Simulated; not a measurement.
# Ru4Ge4, r2SCAN: a self-consistent calculation at fixed positions

Program: an electronic-structure code (development build), plane waves with its own PAW datasets. The cell is a known structure type with other elements put in, at an estimated volume. It was generated, and needn't be a real material.

## Input

Lengths are in Å, energies in eV and positions fractional. Keys for the starting density, mixing and convergence are left out.

```yaml
crystal:
  lattice:
    - [6.077239, 0.0, 0.0]
    - [0.0, 5.627538, 0.0]
    - [0.0, 0.0, 3.585059]
  atoms:
    - { symbol: Ru, position: [0.19, 0.005, 0.25] }
    - { symbol: Ru, position: [0.81, 0.995, 0.75] }
    - { symbol: Ru, position: [0.69, 0.495, 0.75] }
    - { symbol: Ru, position: [0.31, 0.505, 0.25] }
    - { symbol: Ge, position: [0.583, 0.188, 0.25] }
    - { symbol: Ge, position: [0.417, 0.812, 0.75] }
    - { symbol: Ge, position: [0.083, 0.312, 0.75] }
    - { symbol: Ge, position: [0.917, 0.688, 0.25] }
kpoints:
  mp_grid: { grid: [3, 3, 5], shift: [0.5, 0.0, 0.0] }
magnetization:
  spin_polarized: false
scf:
  occupations: { method: fermi_dirac }
  lower_state_search: "off"
hamiltonian:
  pseudopotentials: { kind: paw }
  xc: r2scan
basis:
  ecutwfc: 500
```

## Result

- Free energy: -40775.4102 eV per cell, -5096.9263 eV per atom (its zero depends on the PAW datasets)
- Energy extrapolated to zero smearing: -40775.2998 eV per cell
- Valence electrons: 120
- k-points at the start of the run: 12
- Spin: not polarised

Electrons near each atom are the smooth valence density's integral over a sphere (radii in Å: Ru 1.40, Ge 1.40). The spheres may overlap, only waves up to 11 Å⁻¹ are summed, and the values aren't ionic charges.

| Atom | Electrons |
|---|---|
| Ru 1 | 15.41 |
| Ru 2 | 15.41 |
| Ru 3 | 15.41 |
| Ru 4 | 15.41 |
| Ge 5 | 13.35 |
| Ge 6 | 13.35 |
| Ge 7 | 13.35 |
| Ge 8 | 13.35 |

Long-wave Fourier components of the smooth valence density, as the integral over the cell of the density times exp(-iG·r), in electrons:

| h k l | d, Å | Re | Im |
|---|---|---|---|
| 1 1 0 | 4.129 | 3.02 | 0.00 |
| 1 -1 0 | 4.129 | 3.02 | 0.00 |
| 1 0 1 | 3.088 | -17.4 | 0.00 |
| 1 0 -1 | 3.088 | 17.4 | 0.00 |
| 2 0 0 | 3.039 | -9.02 | 0.00 |
| 0 2 0 | 2.814 | 9.80 | 0.00 |
| 1 1 1 | 2.707 | 28.8 | 0.00 |
| 1 1 -1 | 2.707 | -28.8 | 0.00 |
| 1 -1 1 | 2.707 | -28.8 | 0.00 |
| 1 -1 -1 | 2.707 | 28.8 | 0.00 |
| 2 1 0 | 2.674 | -29.4 | 0.00 |
| 2 -1 0 | 2.674 | 29.4 | 0.00 |
| 1 2 0 | 2.553 | 10.4 | 0.00 |
| 1 -2 0 | 2.553 | -10.4 | 0.00 |

This state isn't known to be the ground state.
